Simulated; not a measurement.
# Rb2F8Au2, PBE: a self-consistent calculation at fixed positions

Program: an electronic-structure code (development build), plane waves with its own PAW datasets. The cell is strained, with displaced atoms. It was generated, and needn't be a real material.

## Input

Lengths are in Å, energies in eV and positions fractional. Keys for the starting density, mixing and convergence are left out.

```yaml
crystal:
  lattice:
    - [-0.024756, 6.235289, 0.066681]
    - [6.059551, -0.024756, -0.048907]
    - [3.064286, 3.041337, -5.784051]
  atoms:
    - { symbol: Rb, position: [0.235239, 0.22366, 0.532007] }
    - { symbol: Rb, position: [0.71426, 0.727756, 0.519874] }
    - { symbol: F, position: [0.786471, 0.295318, 0.759585] }
    - { symbol: F, position: [0.294741, 0.479517, 0.721751] }
    - { symbol: F, position: [0.480244, 0.964298, 0.752725] }
    - { symbol: F, position: [0.933182, 0.765747, 0.789061] }
    - { symbol: F, position: [0.731625, 0.533076, 0.25752] }
    - { symbol: F, position: [0.20958, 0.710867, 0.232673] }
    - { symbol: F, position: [0.06069, 0.261458, 0.219735] }
    - { symbol: F, position: [0.537856, 0.036784, 0.234737] }
    - { symbol: Au, position: [0.495563, 0.01066, 0.007756] }
    - { symbol: Au, position: [0.021462, 0.515062, 0.000761] }
kpoints:
  mp_grid: { grid: [3, 4, 3], shift: [0.5, 0.0, 0.5] }
magnetization:
  spin_polarized: false
scf:
  occupations: { method: fermi_dirac }
  lower_state_search: "off"
hamiltonian:
  pseudopotentials: { kind: paw }
  xc: pbe
basis:
  ecutwfc: 420
```

## Result

- Free energy: -39298.0762 eV per cell, -3274.8397 eV per atom (its zero depends on the PAW datasets)
- Energy extrapolated to zero smearing: -39298.0761 eV per cell
- Valence electrons: 112
- k-points at the start of the run: 19
- Spin: not polarised

Electrons near each atom are the smooth valence density's integral over a sphere (radii in Å: Rb 1.40, F 0.96, Au 1.40). The spheres may overlap, only waves up to 11 Å⁻¹ are summed, and the values aren't ionic charges.

| Atom | Electrons |
|---|---|
| Rb 1 | 7.50 |
| Rb 2 | 7.52 |
| F 3 | 6.65 |
| F 4 | 6.64 |
| F 5 | 6.67 |
| F 6 | 6.72 |
| F 7 | 6.64 |
| F 8 | 6.63 |
| F 9 | 6.81 |
| F 10 | 6.75 |
| Au 11 | 18.10 |
| Au 12 | 18.29 |

Long-wave Fourier components of the smooth valence density, as its integral over the cell times exp(-iG·r), in electrons:

| h k l | d, Å | Re | Im |
|---|---|---|---|
| 0 0 1 | 5.791 | 21.8 | 1.36 |
| 1 0 0 | 5.540 | -1.27 | -1.50 |
| 1 0 1 | 5.441 | 1.15 | -2.59 |
| 0 1 1 | 5.404 | 1.36 | 1.28 |
| 0 1 0 | 5.334 | -3.23 | 1.03 |
| 1 -1 0 | 4.362 | -32.7 | -0.14 |
| 1 1 1 | 4.328 | -30.3 | 8.24 |
| 1 -1 -1 | 3.530 | -36.1 | -5.44 |
| 1 1 0 | 3.473 | -39.3 | 1.24 |
| 1 1 2 | 3.461 | -31.2 | 4.79 |
| 1 -1 1 | 3.440 | -36.9 | 2.09 |
| 1 0 -1 | 3.315 | 4.63 | -0.46 |
| 0 1 2 | 3.280 | -1.59 | 0.29 |
| 1 0 2 | 3.251 | -6.23 | -0.30 |

This state isn't known to be the ground state.
